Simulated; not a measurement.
# Fe2I2O6N6, a composed functional: a self-consistent calculation at fixed positions

Program: an electronic-structure code (development build), plane waves with its own PAW datasets. The cell is a slab in vacuum. It was generated, and needn't be a real material.

## Input

Lengths are in Å, energies in eV and positions fractional. Keys for the starting density, mixing and convergence are left out.

```yaml
crystal:
  lattice:
    - [7.432023, 0.0, 0.0]
    - [-0.092488, 6.284401, 0.0]
    - [0.0, 0.0, 22.34651108]
  atoms:
    - { symbol: Fe, position: [0.255641, 0.285161, 0.40590545] }
    - { symbol: Fe, position: [0.275215, 0.773701, 0.5975737] }
    - { symbol: I, position: [0.250768, 0.669102, 0.40444922] }
    - { symbol: I, position: [0.275285, 0.153481, 0.59583257] }
    - { symbol: O, position: [0.547168, 0.0529, 0.46212617] }
    - { symbol: O, position: [0.567844, 0.553312, 0.53877332] }
    - { symbol: O, position: [0.775387, 0.045824, 0.5792548] }
    - { symbol: O, position: [0.978017, 0.553186, 0.53623907] }
    - { symbol: O, position: [0.971522, 0.038564, 0.45991477] }
    - { symbol: O, position: [0.759604, 0.5572, 0.42032345] }
    - { symbol: "N", position: [0.446873, 0.186524, 0.44202384] }
    - { symbol: "N", position: [0.456192, 0.66783, 0.55996301] }
    - { symbol: "N", position: [0.776886, 0.168864, 0.61962742] }
    - { symbol: "N", position: [0.088372, 0.680764, 0.56064789] }
    - { symbol: "N", position: [0.068314, 0.173311, 0.44231123] }
    - { symbol: "N", position: [0.758481, 0.677579, 0.38037258] }
kpoints:
  mp_grid: { grid: [3, 3, 1], shift: [0.5, 0.5, 0.0] }
magnetization:
  spin_polarized: false
scf:
  occupations: { method: fermi_dirac }
  lower_state_search: "off"
hamiltonian:
  pseudopotentials: { kind: paw }
  xc: { exchange: { rpw86: 0.86, slater: 0.14 }, correlation: lyp }
efield:
  axis: 3
  dipole_correction: true
  amplitude: -0.066
basis:
  ecutwfc: 420
```

## Result

- Free energy: -29748.7609 eV per cell, -1859.2976 eV per atom (its zero depends on the PAW datasets)
- Energy extrapolated to zero smearing: -29748.5022 eV per cell
- Valence electrons: 132
- k-points at the start of the run: 5
- Spin: not polarised

Electrons near each atom are the smooth valence density's integral over a sphere (radii in Å: Fe 1.40, I 1.40, O 0.95, N 1.02). The spheres may overlap, only waves up to 11 Å⁻¹ are summed, and the values aren't ionic charges.

| Atom | Electrons |
|---|---|
| Fe 1 | 16.47 |
| Fe 2 | 16.68 |
| I 3 | 15.10 |
| I 4 | 15.10 |
| O 5 | 5.87 |
| O 6 | 5.90 |
| O 7 | 5.87 |
| O 8 | 5.77 |
| O 9 | 5.98 |
| O 10 | 5.91 |
| N 11 | 5.45 |
| N 12 | 5.53 |
| N 13 | 5.24 |
| N 14 | 5.33 |
| N 15 | 5.65 |
| N 16 | 5.32 |

Long-wave Fourier components of the smooth valence density, as its integral over the cell times exp(-iG·r), in electrons:

| h k l | d, Å | Re | Im |
|---|---|---|---|
| 0 0 1 | 22.346 | -113 | 0.36 |
| 0 0 2 | 11.173 | 64.8 | -0.32 |
| 0 0 3 | 7.449 | -6.22 | -0.25 |
| 1 0 0 | 7.431 | -3.21 | -41.3 |
| 1 0 1 | 7.051 | 2.81 | 31.9 |
| 1 0 -1 | 7.051 | 2.43 | 35.8 |
| 0 1 0 | 6.284 | 0.38 | 1.83 |
| 1 0 2 | 6.188 | -1.14 | -11.4 |
| 1 0 -2 | 6.188 | -1.00 | -17.7 |
| 0 1 1 | 6.050 | -2.44 | 10.3 |
| 0 1 -1 | 6.050 | 1.95 | -13.0 |
| 0 0 4 | 5.587 | -41.3 | 1.13 |
| 0 1 2 | 5.477 | 6.32 | -16.5 |
| 0 1 -2 | 5.477 | -6.48 | 16.9 |

This state isn't known to be the ground state.
